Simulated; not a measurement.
# Ge2Cu2La2, a composed functional: a self-consistent calculation at fixed positions

Program: an electronic-structure code (development build), plane waves with its own PAW datasets. The cell is a known structure type with other elements put in, then strained and with its atoms displaced. It was generated, and needn't be a real material.

## Input

Lengths are in Å, energies in eV and positions fractional. Keys for the starting density, mixing and convergence are left out.

```yaml
crystal:
  lattice:
    - [2.127368, 3.70985, -0.009134]
    - [-2.112818, 3.70145, -0.00192]
    - [-0.012497, -0.011055, 7.402167]
  atoms:
    - { symbol: Ge, position: [0.410789, 0.27759, 0.472784] }
    - { symbol: Ge, position: [0.669317, 0.738568, 0.977389] }
    - { symbol: Cu, position: [0.326942, 0.323154, 0.040986], spin: 1.0 }
    - { symbol: Cu, position: [0.653442, 0.709929, 0.505786], spin: 1.0 }
    - { symbol: La, position: [0.958469, 0.028592, 0.265854] }
    - { symbol: La, position: [0.969071, 0.9259, 0.734946] }
kpoints:
  mp_grid: { grid: [3, 3, 1], shift: [0, 0, 0] }
magnetization:
  spin_polarized: true
scf:
  occupations: { method: fermi_dirac }
hamiltonian:
  pseudopotentials: { kind: paw }
  xc:
    exchange: pbe
    correlation: pbe
    exx: { coeff: 0.357, omega: 0.174 }
basis:
  ecutwfc: 420
```

## Result

The hybrid ran on the mesh above. Its free energy and density were then corrected to a 5×5×3 mesh, by adding the change that a PBE run showed between the two meshes.

- Free energy: -34354.2178 eV per cell, -5725.7030 eV per atom (its zero depends on the PAW datasets)
- Valence electrons: 88
- k-points at the start of the run: 5
- Spin: collinear
- Total spin moment of the cell: about 0.2 μB

Electrons near each atom are the smooth valence density's integral over a sphere (radii in Å: Ge 1.40, Cu 1.40, La 1.40). The spheres may overlap, only waves up to 11 Å⁻¹ are summed, and the values aren't ionic charges. The spin moments are the program's own, from other spheres that don't overlap.

| Atom | Electrons | Spin moment, μB |
|---|---|---|
| Ge 1 | 13.61 | 0.00 |
| Ge 2 | 13.33 | 0.00 |
| Cu 3 | 18.81 | 0.02 |
| Cu 4 | 19.04 | 0.01 |
| La 5 | 8.38 | 0.02 |
| La 6 | 8.40 | 0.02 |

Long-wave Fourier components of the smooth valence density, as the integral over the cell of the density times exp(-iG·r), in electrons:

| h k l | d, Å | Re | Im |
|---|---|---|---|
| 0 0 1 | 7.402 | -2.26 | -4.34 |
| 1 1 0 | 3.706 | -23.3 | 8.81 |
| 0 0 2 | 3.701 | 39.6 | -2.21 |
| 1 0 0 | 3.687 | -20.4 | 5.17 |
| 0 1 0 | 3.674 | -3.46 | 2.74 |
| 1 1 -1 | 3.317 | -7.79 | 7.84 |
| 1 1 1 | 3.310 | -0.64 | 8.55 |
| 1 0 -1 | 3.306 | 10.4 | -13.9 |
| 1 0 1 | 3.294 | -1.26 | -9.13 |
| 0 1 1 | 3.293 | -12.7 | -6.52 |
| 0 1 -1 | 3.289 | 7.52 | -9.25 |
| 1 1 -2 | 2.623 | -35.2 | -1.00 |
| 1 0 -2 | 2.618 | -24.5 | 2.47 |
| 1 1 2 | 2.615 | -28.0 | 1.95 |

This state isn't known to be the ground state. The atoms' spin moments are those before the correction to the finer mesh.
